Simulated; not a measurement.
# TmBaFe2O5, PBE: a self-consistent calculation at fixed positions

Program: an electronic-structure code (development build), plane waves with its own PAW datasets. The cell is a known structure type with other elements put in, then strained and with its atoms displaced. It was generated, and needn't be a real material.

## Input

Lengths are in Å, energies in eV and positions fractional. Keys for the starting density, mixing and convergence are left out.

```yaml
crystal:
  lattice:
    - [4.030416, 0.00459, -0.002292]
    - [0.004574, 4.035865, -0.025478]
    - [-0.004408, -0.049168, 7.751848]
  atoms:
    - { symbol: Tm, position: [0.993412, 0.992938, 0.502204] }
    - { symbol: Ba, position: [0.998903, 0.003854, 0.995724] }
    - { symbol: Fe, position: [0.491607, 0.489901, 0.257394] }
    - { symbol: Fe, position: [0.48314, 0.50034, 0.742511] }
    - { symbol: O, position: [0.5021, 0.493114, 0.008008] }
    - { symbol: O, position: [0.491586, 0.990268, 0.322198] }
    - { symbol: O, position: [0.502965, 0.00032, 0.677903] }
    - { symbol: O, position: [0.987942, 0.496678, 0.322366] }
    - { symbol: O, position: [0.012133, 0.494797, 0.694209] }
kpoints:
  mp_grid: { grid: [5, 5, 3], shift: [0.0, 0.0, 0.5] }
magnetization:
  spin_polarized: false
scf:
  occupations: { method: fermi_dirac }
  lower_state_search: "off"
hamiltonian:
  pseudopotentials: { kind: paw }
  xc: pbe
basis:
  ecutwfc: 420
```

## Result

- Free energy: -30662.6506 eV per cell, -3406.9612 eV per atom (its zero depends on the PAW datasets)
- Energy extrapolated to zero smearing: -30662.2664 eV per cell
- Valence electrons: 95
- k-points at the start of the run: 38
- Spin: not polarised

Electrons near each atom are the smooth valence density's integral over a sphere (radii in Å: Tm 1.40, Ba 1.40, Fe 1.40, O 0.95). The spheres may overlap, only waves up to 11 Å⁻¹ are summed, and the values aren't ionic charges.

| Atom | Electrons |
|---|---|
| Tm 1 | 20.76 |
| Ba 2 | 7.34 |
| Fe 3 | 15.76 |
| Fe 4 | 15.74 |
| O 5 | 5.60 |
| O 6 | 5.58 |
| O 7 | 5.59 |
| O 8 | 5.58 |
| O 9 | 5.60 |

Long-wave Fourier components of the smooth valence density, as its integral over the cell times exp(-iG·r), in electrons:

| h k l | d, Å | Re | Im |
|---|---|---|---|
| 0 0 1 | 7.751 | -18.3 | 0.46 |
| 0 1 0 | 4.036 | -7.67 | -0.32 |
| 1 0 0 | 4.030 | -7.64 | -1.38 |
| 0 0 2 | 3.876 | -10.9 | 0.00 |
| 0 1 -1 | 3.598 | -16.5 | -1.47 |
| 1 0 -1 | 3.578 | -17.1 | -1.33 |
| 1 0 1 | 3.574 | -15.0 | 0.35 |
| 0 1 1 | 3.561 | -17.5 | -0.70 |
| 1 1 0 | 2.855 | 27.2 | 3.18 |
| 1 -1 0 | 2.849 | 27.3 | 1.23 |
| 0 1 -2 | 2.813 | 36.4 | 1.52 |
| 1 0 -2 | 2.795 | 35.0 | 1.75 |
| 1 0 2 | 2.792 | 34.5 | 3.37 |
| 0 1 2 | 2.778 | 35.7 | 0.65 |

This state isn't known to be the ground state.
